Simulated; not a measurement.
# O2S2La2Cu2, PBE: a self-consistent calculation at fixed positions

Program: an electronic-structure code (development build), plane waves with its own PAW datasets. The cell is strained, with displaced atoms. It was generated, and needn't be a real material.

## Input

Lengths are in Å, energies in eV and positions fractional. Keys for the starting density, mixing and convergence are left out.

```yaml
crystal:
  lattice:
    - [3.977759, 0.027611, 0.02843]
    - [0.027611, 3.948161, -0.009688]
    - [0.060594, -0.020648, 8.516081]
  atoms:
    - { symbol: O, position: [0.271327, 0.786916, 0.990888] }
    - { symbol: O, position: [0.736481, 0.219762, 0.00554] }
    - { symbol: S, position: [0.225701, 0.225347, 0.668606] }
    - { symbol: S, position: [0.739036, 0.771606, 0.346967] }
    - { symbol: La, position: [0.268772, 0.290961, 0.157784] }
    - { symbol: La, position: [0.786008, 0.753056, 0.858806] }
    - { symbol: Cu, position: [0.205962, 0.806257, 0.49449] }
    - { symbol: Cu, position: [0.772734, 0.227829, 0.499883] }
kpoints:
  mp_grid: { grid: [5, 5, 2], shift: [0.0, 0.5, 0.0] }
magnetization:
  spin_polarized: false
scf:
  occupations: { method: fermi_dirac }
  lower_state_search: "off"
hamiltonian:
  pseudopotentials: { kind: paw }
  xc: pbe
basis:
  ecutwfc: 420
```

## Result

- Free energy: -28700.1319 eV per cell, -3587.5165 eV per atom (its zero depends on the PAW datasets)
- Energy extrapolated to zero smearing: -28700.1318 eV per cell
- Valence electrons: 84
- k-points at the start of the run: 26
- Spin: not polarised

Electrons near each atom are the smooth valence density's integral over a sphere (radii in Å: O 0.95, S 1.32, La 1.40, Cu 1.40). The spheres may overlap, only waves up to 11 Å⁻¹ are summed, and the values aren't ionic charges.

| Atom | Electrons |
|---|---|
| O 1 | 5.73 |
| O 2 | 5.73 |
| S 3 | 5.46 |
| S 4 | 5.52 |
| La 5 | 8.27 |
| La 6 | 8.41 |
| Cu 7 | 18.80 |
| Cu 8 | 18.76 |

Long-wave Fourier components of the smooth valence density, as the integral over the cell of the density times exp(-iG·r), in electrons:

| h k l | d, Å | Re | Im |
|---|---|---|---|
| 0 0 1 | 8.515 | -19.4 | -0.77 |
| 0 0 2 | 4.258 | 36.1 | 2.17 |
| 1 0 0 | 3.977 | 6.57 | 0.41 |
| 0 1 0 | 3.948 | 9.74 | -0.68 |
| 1 0 1 | 3.623 | -9.99 | 1.66 |
| 0 1 -1 | 3.588 | -4.14 | -0.06 |
| 1 0 -1 | 3.584 | -4.72 | -2.24 |
| 0 1 1 | 3.575 | -9.22 | 2.19 |
| 1 0 2 | 2.927 | -5.11 | 2.70 |
| 0 1 -2 | 2.902 | 22.1 | -1.07 |
| 0 1 2 | 2.888 | -4.28 | 1.61 |
| 1 0 -2 | 2.886 | 14.5 | 0.64 |
| 0 0 3 | 2.838 | -21.8 | -0.84 |
| 1 1 0 | 2.822 | 25.1 | 0.12 |

This state isn't known to be the ground state.
